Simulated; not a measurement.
# Ba, a composed functional: a self-consistent calculation at fixed positions

Program: an electronic-structure code (development build), plane waves with its own PAW datasets. The system is an isolated atom, molecule or cluster in a periodic box.

## Input

Lengths are in Å, energies in eV and positions fractional. Keys for the starting density, mixing and convergence are left out.

```yaml
crystal:
  lattice:
    - [11.762714, 0.0, 0.0]
    - [0.0, 10.375585, 0.0]
    - [0.0, 0.0, 11.020945]
  atoms:
    - { symbol: Ba, position: [0.768741, 0.70151, 0.851278] }
kpoints:
  mp_grid: { grid: [1, 1, 1], shift: [0.0, 0.0, 0.0] }
magnetization:
  spin_polarized: false
scf:
  occupations: { method: fermi_dirac, width: 0.0666 }
  lower_state_search: "off"
hamiltonian:
  pseudopotentials: { kind: paw }
  xc: { exchange: r2scan, correlation: pbe }
basis:
  ecutwfc: 500
```

## Result

- Free energy: -5961.6567 eV per cell, -5961.6567 eV per atom (its zero depends on the PAW datasets)
- Energy extrapolated to zero smearing: -5961.6566 eV per cell
- Valence electrons: 10
- k-points at the start of the run: 1
- Spin: not polarised

Electrons near each atom are the smooth valence density's integral over a sphere (radii in Å: Ba 1.40). The spheres may overlap, only waves up to 11 Å⁻¹ are summed, and the values aren't ionic charges.

| Atom | Electrons |
|---|---|
| Ba 1 | 7.19 |

Long-wave Fourier components of the smooth valence density, as its integral over the cell times exp(-iG·r), in electrons:

| h k l | d, Å | Re | Im |
|---|---|---|---|
| 1 0 0 | 11.763 | 1.05 | 8.90 |
| 0 0 1 | 11.021 | 5.24 | 7.09 |
| 0 1 0 | 10.376 | -2.60 | 8.27 |
| 1 0 1 | 8.042 | -5.84 | 5.48 |
| 1 0 -1 | 8.042 | 6.96 | 3.97 |
| 1 1 0 | 7.781 | -7.75 | -1.47 |
| 1 -1 0 | 7.781 | 7.19 | -3.23 |
| 0 1 1 | 7.554 | -7.36 | 2.53 |
| 0 1 -1 | 7.554 | 4.58 | 6.29 |
| 1 1 1 | 6.356 | -3.11 | -6.44 |
| 1 1 -1 | 6.356 | -5.25 | 4.86 |
| 1 -1 1 | 6.356 | 6.24 | 3.50 |
| 1 -1 -1 | 6.356 | 1.52 | -6.99 |
| 2 0 0 | 5.881 | -6.68 | 1.60 |

This state isn't known to be the ground state.
